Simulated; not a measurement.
# NbF3Pd3Ru, PBE: a self-consistent calculation at fixed positions

Program: an electronic-structure code (development build), plane waves with its own PAW datasets. The cell is a stack of two films. It was generated, and needn't be a real material.

## Input

Lengths are in Å, energies in eV and positions fractional. Keys for the starting density, mixing and convergence are left out.

```yaml
crystal:
  lattice:
    - [3.947858, 0.005218, 0.003531]
    - [-0.005218, -3.878702, 0.031793]
    - [0.007634, -0.068731, 8.740041]
  atoms:
    - { symbol: Nb, position: [0.527821, 0.972689, 0.35889] }
    - { symbol: F, position: [0.516383, 0.50519, 0.340553] }
    - { symbol: F, position: [0.060785, 0.044511, 0.354757] }
    - { symbol: F, position: [0.564674, 0.040763, 0.106438] }
    - { symbol: Pd, position: [0.103768, 0.593058, 0.825703] }
    - { symbol: Pd, position: [0.620891, 0.125761, 0.834264] }
    - { symbol: Pd, position: [0.080159, 0.079076, 0.586576] }
    - { symbol: Ru, position: [0.518701, 0.647004, 0.616965] }
kpoints:
  mp_grid: { grid: [5, 5, 2], shift: [0.5, 0.5, 0.5] }
magnetization:
  spin_polarized: false
scf:
  occupations: { method: fermi_dirac }
  lower_state_search: "off"
hamiltonian:
  pseudopotentials: { kind: paw }
  xc: pbe
basis:
  ecutwfc: 420
```

## Result

- Free energy: -33771.1885 eV per cell, -4221.3986 eV per atom (its zero depends on the PAW datasets)
- Energy extrapolated to zero smearing: -33771.0559 eV per cell
- Valence electrons: 104
- k-points at the start of the run: 25
- Spin: not polarised

Electrons near each atom are the smooth valence density's integral over a sphere (radii in Å: Nb 1.40, F 0.96, Pd 1.40, Ru 1.40). The spheres may overlap, only waves up to 11 Å⁻¹ are summed, and the values aren't ionic charges.

| Atom | Electrons |
|---|---|
| Nb 1 | 12.05 |
| F 2 | 6.86 |
| F 3 | 6.87 |
| F 4 | 6.63 |
| Pd 5 | 17.24 |
| Pd 6 | 17.15 |
| Pd 7 | 17.51 |
| Ru 8 | 15.17 |

Long-wave Fourier components of the smooth valence density, as its integral over the cell times exp(-iG·r), in electrons:

| h k l | d, Å | Re | Im |
|---|---|---|---|
| 0 0 1 | 8.739 | -19.1 | 24.3 |
| 0 0 2 | 4.370 | -12.0 | 13.4 |
| 1 0 0 | 3.948 | -13.1 | -1.93 |
| 0 1 0 | 3.878 | 17.3 | -0.94 |
| 1 0 1 | 3.600 | 1.88 | 17.1 |
| 1 0 -1 | 3.595 | -4.14 | -2.38 |
| 0 1 1 | 3.566 | -8.09 | -13.1 |
| 0 1 -1 | 3.524 | -3.86 | 5.43 |
| 1 0 2 | 2.932 | 0.92 | -2.63 |
| 1 0 -2 | 2.927 | 6.07 | -0.86 |
| 0 1 2 | 2.924 | 10.0 | -4.21 |
| 0 0 3 | 2.913 | -3.08 | 6.47 |
| 0 1 -2 | 2.878 | 3.21 | 1.23 |
| 1 -1 0 | 2.770 | -5.35 | 8.80 |

This state isn't known to be the ground state.
